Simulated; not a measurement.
# Ti2Na2S4, r2SCAN +U: a self-consistent calculation at fixed positions

Program: an electronic-structure code (development build), plane waves with its own PAW datasets. The cell is strained, with displaced atoms. It was generated, and needn't be a real material.

## Input

Lengths are in Å, energies in eV and positions fractional. Keys for the starting density, mixing and convergence are left out.

```yaml
crystal:
  lattice:
    - [5.107406, 2.945684, -0.023455]
    - [-1.71298, 2.963891, 0.022866]
    - [-1.753524, 1.016764, 6.778034]
  atoms:
    - { symbol: Ti, position: [0.989635, 0.966383, 0.022183] }
    - { symbol: Ti, position: [0.495875, 0.531474, 0.979282] }
    - { symbol: Na, position: [0.256791, 0.262834, 0.480938] }
    - { symbol: Na, position: [0.73679, 0.734417, 0.481729] }
    - { symbol: S, position: [0.135463, 0.591128, 0.806718] }
    - { symbol: S, position: [0.623336, 0.09257, 0.832777] }
    - { symbol: S, position: [0.343297, 0.912476, 0.232352] }
    - { symbol: S, position: [0.853298, 0.444681, 0.159557] }
kpoints:
  mp_grid: { grid: [3, 5, 3], shift: [0.5, 0.0, 0.0] }
magnetization:
  spin_polarized: true
scf:
  occupations: { method: methfessel_paxton, width: 0.0924 }
hamiltonian:
  pseudopotentials: { kind: paw }
  xc: r2scan
  hubbard: { projectors: atomic, sites: [{ species: Ti, l: d, u_eff: 5.48 }] }
basis:
  ecutwfc: 500
```

## Result

- Free energy: -11607.6552 eV per cell, -1450.9569 eV per atom (its zero depends on the PAW datasets)
- Energy extrapolated to zero smearing: -11607.6552 eV per cell
- Valence electrons: 66
- k-points at the start of the run: 23
- Spin: collinear
- Total spin moment of the cell: about 2.0 μB

Electrons near each atom are the smooth valence density's integral over a sphere (radii in Å: Ti 1.40, Na 1.40, S 1.32). The spheres may overlap, only waves up to 11 Å⁻¹ are summed, and the values aren't ionic charges. The spin moments are the program's own, from other spheres that don't overlap.

| Atom | Electrons | Spin moment, μB |
|---|---|---|
| Ti 1 | 11.64 | 0.69 |
| Ti 2 | 11.58 | 0.75 |
| Na 3 | 8.43 | 0.00 |
| Na 4 | 8.27 | 0.00 |
| S 5 | 5.60 | -0.02 |
| S 6 | 5.84 | -0.03 |
| S 7 | 5.57 | -0.02 |
| S 8 | 5.95 | -0.02 |

Long-wave Fourier components of the smooth valence density, as the integral over the cell of the density times exp(-iG·r), in electrons:

| h k l | d, Å | Re | Im |
|---|---|---|---|
| 0 0 1 | 6.762 | 12.4 | -2.21 |
| 1 0 0 | 5.828 | -1.06 | -0.17 |
| 1 0 -1 | 4.788 | 1.79 | 4.53 |
| 1 0 1 | 4.117 | 1.30 | 0.05 |
| 0 0 2 | 3.381 | 20.1 | 4.41 |
| 0 1 1 | 3.329 | 0.95 | 0.22 |
| 0 1 0 | 3.308 | -1.58 | 3.75 |
| 1 0 -2 | 3.138 | -2.00 | 8.41 |
| 1 -1 -1 | 2.937 | 1.01 | 2.01 |
| 1 1 0 | 2.925 | -0.96 | 0.36 |
| 2 0 0 | 2.914 | -0.92 | 0.50 |
| 1 1 1 | 2.847 | 17.0 | 2.99 |
| 2 0 -1 | 2.837 | 17.2 | -1.52 |
| 1 -1 0 | 2.831 | 17.7 | -0.55 |

A later search on this cell and these settings reached a state 1.6 meV per atom lower, so the state above isn't the ground state.
